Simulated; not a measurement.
# ScCu, PBE: a self-consistent calculation at fixed positions

Program: an electronic-structure code (development build), plane waves with its own PAW datasets. The cell is a known structure type with other elements put in, at an estimated volume. It was generated, and needn't be a real material.

## Input

Lengths are in Å, energies in eV and positions fractional. Keys for the starting density, mixing and convergence are left out.

```yaml
crystal:
  lattice:
    - [3.128283, 0.0, 0.0]
    - [0.0, 3.128283, 0.0]
    - [0.0, 0.0, 3.128283]
  atoms:
    - { symbol: Sc, position: [0.5, 0.5, 0.5] }
    - { symbol: Cu, position: [0.0, 0.0, 0.0] }
kpoints:
  mp_grid: { grid: [6, 6, 6], shift: [0.0, 0.0, 0.0] }
magnetization:
  spin_polarized: false
scf:
  occupations: { method: fermi_dirac }
  lower_state_search: "off"
hamiltonian:
  pseudopotentials: { kind: paw }
  xc: pbe
basis:
  ecutwfc: 420
```

## Result

- Free energy: -8761.3981 eV per cell, -4380.6990 eV per atom (its zero depends on the PAW datasets)
- Energy extrapolated to zero smearing: -8761.3739 eV per cell
- Valence electrons: 30
- k-points at the start of the run: 20
- Spin: not polarised

Electrons near each atom are the smooth valence density's integral over a sphere (radii in Å: Sc 1.40, Cu 1.40). The spheres may overlap, only waves up to 11 Å⁻¹ are summed, and the values aren't ionic charges.

| Atom | Electrons |
|---|---|
| Sc 1 | 9.63 |
| Cu 2 | 18.78 |

Long-wave Fourier components of the smooth valence density, as its integral over the cell times exp(-iG·r), in electrons:

| h k l | d, Å | Re | Im |
|---|---|---|---|
| 0 0 1 | 3.128 | 8.30 | 0.00 |
| 0 1 0 | 3.128 | 8.30 | 0.00 |
| 1 0 0 | 3.128 | 8.30 | 0.00 |
| 0 1 1 | 2.212 | 16.8 | 0.00 |
| 0 1 -1 | 2.212 | 16.8 | 0.00 |
| 1 0 1 | 2.212 | 16.8 | 0.00 |
| 1 0 -1 | 2.212 | 16.8 | 0.00 |
| 1 1 0 | 2.212 | 16.8 | 0.00 |
| 1 -1 0 | 2.212 | 16.8 | 0.00 |
| 1 1 1 | 1.806 | 6.78 | 0.00 |
| 1 1 -1 | 1.806 | 6.78 | 0.00 |
| 1 -1 1 | 1.806 | 6.78 | 0.00 |
| 1 -1 -1 | 1.806 | 6.78 | 0.00 |
| 0 0 2 | 1.564 | 11.6 | 0.00 |

This state isn't known to be the ground state.
